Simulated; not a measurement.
# NaBr, PBE: a self-consistent calculation at fixed positions

Program: an electronic-structure code (development build), plane waves with its own PAW datasets. The cell is a known structure type with other elements put in, at an estimated volume. It was generated, and needn't be a real material.

## Input

Lengths are in Å, energies in eV and positions fractional. Keys for the starting density, mixing and convergence are left out.

```yaml
crystal:
  lattice:
    - [0.0, 3.001165, 3.001165]
    - [3.001165, 0.0, 3.001165]
    - [3.001165, 3.001165, 0.0]
  atoms:
    - { symbol: Na, position: [0.0, 0.0, 0.0] }
    - { symbol: Br, position: [0.5, 0.5, 0.5] }
kpoints:
  mp_grid: { grid: [5, 5, 5], shift: [0.0, 0.0, 0.0] }
magnetization:
  spin_polarized: false
scf:
  occupations: { method: fermi_dirac }
  lower_state_search: "off"
hamiltonian:
  pseudopotentials: { kind: paw }
  xc: pbe
basis:
  ecutwfc: 420
```

## Result

- Free energy: -4272.7626 eV per cell, -2136.3813 eV per atom (its zero depends on the PAW datasets)
- Energy extrapolated to zero smearing: -4272.7626 eV per cell
- Valence electrons: 16
- k-points at the start of the run: 10
- Spin: not polarised

Electrons near each atom are the smooth valence density's integral over a sphere (radii in Å: Na 1.40, Br 1.40). The spheres may overlap, only waves up to 11 Å⁻¹ are summed, and the values aren't ionic charges.

| Atom | Electrons |
|---|---|
| Na 1 | 8.21 |
| Br 2 | 6.12 |

Long-wave Fourier components of the smooth valence density, as its integral over the cell times exp(-iG·r), in electrons:

| h k l | d, Å | Re | Im |
|---|---|---|---|
| 0 0 1 | 3.465 | 3.33 | 0.00 |
| 0 1 0 | 3.465 | 3.33 | 0.00 |
| 1 0 0 | 3.465 | 3.33 | 0.00 |
| 1 1 1 | 3.465 | 3.33 | 0.00 |
| 0 1 1 | 3.001 | 9.54 | 0.00 |
| 1 0 1 | 3.001 | 9.54 | 0.00 |
| 1 1 0 | 3.001 | 9.54 | 0.00 |
| 0 1 -1 | 2.122 | 6.57 | 0.00 |
| 1 0 -1 | 2.122 | 6.57 | 0.00 |
| 1 1 2 | 2.122 | 6.57 | 0.00 |
| 1 2 1 | 2.122 | 6.57 | 0.00 |
| 1 -1 0 | 2.122 | 6.57 | 0.00 |
| 2 1 1 | 2.122 | 6.57 | 0.00 |
| 0 1 2 | 1.810 | 4.57 | 0.00 |

This state isn't known to be the ground state.
